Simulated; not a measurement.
# Tb3Mg3Tl3, PBE: a self-consistent calculation at fixed positions

Program: an electronic-structure code (development build), plane waves with its own PAW datasets. The cell is a known structure type with other elements put in, then strained and with its atoms displaced. It was generated, and needn't be a real material.

## Input

Lengths are in Å, energies in eV and positions fractional. Keys for the starting density, mixing and convergence are left out.

```yaml
crystal:
  lattice:
    - [7.686139, 0.000288, -0.000552]
    - [-3.84282, 6.660022, -0.00045]
    - [-0.000338, -0.000513, 4.706352]
  atoms:
    - { symbol: Tb, position: [0.447797, 0.041644, 0.007988] }
    - { symbol: Tb, position: [0.570354, 0.593838, 0.012208] }
    - { symbol: Tb, position: [0.011994, 0.433712, 0.994456] }
    - { symbol: Mg, position: [0.758936, 0.99866, 0.479094] }
    - { symbol: Mg, position: [0.225278, 0.237171, 0.506764] }
    - { symbol: Mg, position: [0.000811, 0.752738, 0.511668] }
    - { symbol: Tl, position: [0.023253, 0.011141, 0.015485] }
    - { symbol: Tl, position: [0.643471, 0.3474, 0.54241] }
    - { symbol: Tl, position: [0.314486, 0.650546, 0.487963] }
kpoints:
  mp_grid: { grid: [3, 3, 4], shift: [0.0, 0.0, 0.0] }
magnetization:
  spin_polarized: false
scf:
  occupations: { method: fermi_dirac }
  lower_state_search: "off"
hamiltonian:
  pseudopotentials: { kind: paw }
  xc: pbe
basis:
  ecutwfc: 420
```

## Result

- Free energy: -69922.6073 eV per cell, -7769.1786 eV per atom (its zero depends on the PAW datasets)
- Energy extrapolated to zero smearing: -69921.2921 eV per cell
- Valence electrons: 126
- k-points at the start of the run: 19
- Spin: not polarised

Electrons near each atom are the smooth valence density's integral over a sphere (radii in Å: Tb 1.40, Mg 1.40, Tl 1.40). The spheres may overlap, only waves up to 11 Å⁻¹ are summed, and the values aren't ionic charges.

| Atom | Electrons |
|---|---|
| Tb 1 | 16.82 |
| Tb 2 | 16.82 |
| Tb 3 | 16.82 |
| Mg 4 | 8.88 |
| Mg 5 | 8.99 |
| Mg 6 | 8.92 |
| Tl 7 | 11.46 |
| Tl 8 | 11.48 |
| Tl 9 | 11.48 |

Long-wave Fourier components of the smooth valence density, as its integral over the cell times exp(-iG·r), in electrons:

| h k l | d, Å | Re | Im |
|---|---|---|---|
| 0 1 0 | 6.660 | -4.97 | -2.57 |
| 1 0 0 | 6.658 | -3.63 | -2.62 |
| 1 -1 0 | 6.657 | -0.18 | -0.28 |
| 0 0 1 | 4.706 | 10.4 | -0.61 |
| 1 1 0 | 3.845 | -0.84 | -2.82 |
| 1 -2 0 | 3.845 | 7.77 | -12.8 |
| 0 1 -1 | 3.844 | -3.36 | 0.68 |
| 1 0 -1 | 3.844 | -2.98 | -0.10 |
| 0 1 1 | 3.843 | 2.10 | -5.33 |
| 2 -1 0 | 3.843 | 3.01 | 10.1 |
| 1 -1 -1 | 3.843 | -6.65 | 2.05 |
| 1 -1 1 | 3.843 | 1.03 | -1.51 |
| 1 0 1 | 3.843 | -4.80 | 1.19 |
| 0 2 0 | 3.330 | 19.3 | -10.5 |

This state isn't known to be the ground state.
